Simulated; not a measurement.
# N2SiF6, r2SCAN: a self-consistent calculation at fixed positions

Program: an electronic-structure code (development build), plane waves with its own PAW datasets. The cell is disordered. It was generated, and needn't be a real material.

## Input

Lengths are in Å, energies in eV and positions fractional. Keys for the starting density, mixing and convergence are left out.

```yaml
crystal:
  lattice:
    - [5.426283, 0.649978, -0.646679]
    - [-0.777788, 5.695268, 0.321302]
    - [-1.42923, -0.73713, 4.833267]
  atoms:
    - { symbol: "N", position: [0.686897, 0.209603, 0.380382] }
    - { symbol: "N", position: [0.37697, 0.894204, 0.455384] }
    - { symbol: Si, position: [0.119759, 0.358818, 0.9482] }
    - { symbol: F, position: [0.624652, 0.621514, 0.960897] }
    - { symbol: F, position: [0.584983, 0.216829, 0.832707] }
    - { symbol: F, position: [0.278592, 0.488191, 0.525677] }
    - { symbol: F, position: [0.227967, 0.828494, 0.851509] }
    - { symbol: F, position: [0.927912, 0.938602, 0.068882] }
    - { symbol: F, position: [0.793427, 0.686475, 0.532464] }
kpoints:
  mp_grid: { grid: [4, 3, 4], shift: [0.5, 0.0, 0.0] }
magnetization:
  spin_polarized: false
scf:
  occupations: { method: fermi_dirac }
  lower_state_search: "off"
hamiltonian:
  pseudopotentials: { kind: paw }
  xc: r2scan
basis:
  ecutwfc: 500
```

## Result

- Free energy: -6235.0961 eV per cell, -692.7885 eV per atom (its zero depends on the PAW datasets)
- Energy extrapolated to zero smearing: -6234.8784 eV per cell
- Valence electrons: 56
- k-points at the start of the run: 24
- Spin: not polarised

Electrons near each atom are the smooth valence density's integral over a sphere (radii in Å: N 1.02, Si 1.40, F 0.96). The spheres may overlap, only waves up to 11 Å⁻¹ are summed, and the values aren't ionic charges.

| Atom | Electrons |
|---|---|
| N 1 | 3.90 |
| N 2 | 3.78 |
| Si 3 | 2.01 |
| F 4 | 6.38 |
| F 5 | 6.44 |
| F 6 | 6.47 |
| F 7 | 6.41 |
| F 8 | 6.41 |
| F 9 | 6.39 |

Long-wave Fourier components of the smooth valence density, as its integral over the cell times exp(-iG·r), in electrons:

| h k l | d, Å | Re | Im |
|---|---|---|---|
| 0 1 0 | 5.742 | -0.34 | 8.69 |
| 1 0 0 | 5.025 | -5.87 | 3.74 |
| 0 0 1 | 4.646 | 1.28 | 8.50 |
| 1 0 -1 | 4.426 | -1.19 | 8.76 |
| 1 -1 0 | 3.876 | 2.30 | -5.19 |
| 0 1 -1 | 3.737 | 8.97 | 3.90 |
| 1 1 0 | 3.694 | 7.39 | 5.77 |
| 1 1 -1 | 3.543 | 10.4 | -4.98 |
| 0 1 1 | 3.498 | 5.57 | -2.02 |
| 1 -1 -1 | 3.469 | 0.31 | -0.45 |
| 1 0 1 | 2.877 | 4.70 | -0.96 |
| 0 2 0 | 2.871 | -4.12 | -0.34 |
| 2 0 -1 | 2.722 | 4.87 | -6.82 |
| 1 -1 1 | 2.647 | 9.70 | -7.69 |

This state isn't known to be the ground state.
